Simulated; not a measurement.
# FeSi2, r2SCANh: a self-consistent calculation at fixed positions

Program: an electronic-structure code (development build), plane waves with its own PAW datasets. The cell matches entry 9016134 of the Crystallography Open Database, at 1.014 times its volume per atom.

## Input

Lengths are in Å, energies in eV and positions fractional. Keys for the starting density, mixing and convergence are left out.

```yaml
crystal:
  lattice:
    - [2.69608207, 0.0, 0.0]
    - [0.0, 2.69608207, 0.0]
    - [0.0, 0.0, 5.15108378]
  atoms:
    - { symbol: Fe, position: [0.0, 0.0, 0.0], spin: 4.0 }
    - { symbol: Si, position: [0.5, 0.5, 0.27] }
    - { symbol: Si, position: [0.5, 0.5, 0.73] }
kpoints:
  mp_grid: { grid: [7, 7, 4], shift: [0, 0, 0] }
magnetization:
  spin_polarized: true
scf:
  occupations: { method: fermi_dirac, width: 0.0204 }
hamiltonian:
  pseudopotentials: { kind: paw }
  xc: r2scanh
basis:
  ecutwfc: 500
```

## Result

- Free energy: -5763.1605 eV per cell, -1921.0535 eV per atom (its zero depends on the PAW datasets)
- Energy extrapolated to zero smearing: -5763.1604 eV per cell
- Valence electrons: 24
- k-points at the start of the run: 30
- Spin: collinear
- Total spin moment of the cell: about 0.2 μB

Electrons near each atom are the smooth valence density's integral over a sphere (radii in Å: Fe 1.40, Si 1.40). The spheres may overlap, only waves up to 11 Å⁻¹ are summed, and the values aren't ionic charges. The spin moments are the program's own, from other spheres that don't overlap.

| Atom | Electrons | Spin moment, μB |
|---|---|---|
| Fe 1 | 16.74 | 0.29 |
| Si 2 | 3.81 | -0.02 |
| Si 3 | 3.81 | -0.02 |

Long-wave Fourier components of the smooth valence density, as its integral over the cell times exp(-iG·r), in electrons:

| h k l | d, Å | Re | Im |
|---|---|---|---|
| 0 0 1 | 5.151 | 13.5 | 0.00 |
| 0 1 0 | 2.696 | 9.35 | 0.00 |
| 1 0 0 | 2.696 | 9.35 | 0.00 |
| 0 0 2 | 2.575 | 9.30 | 0.00 |
| 0 1 1 | 2.389 | 10.0 | 0.00 |
| 0 1 -1 | 2.389 | 10.0 | 0.00 |
| 1 0 1 | 2.389 | 10.0 | 0.00 |
| 1 0 -1 | 2.389 | 10.0 | 0.00 |
| 1 1 0 | 1.906 | 7.95 | 0.00 |
| 1 -1 0 | 1.906 | 7.95 | 0.00 |
| 0 1 2 | 1.862 | 7.47 | 0.00 |
| 0 1 -2 | 1.862 | 7.47 | 0.00 |
| 1 0 2 | 1.862 | 7.47 | 0.00 |
| 1 0 -2 | 1.862 | 7.47 | 0.00 |

This state isn't known to be the ground state.
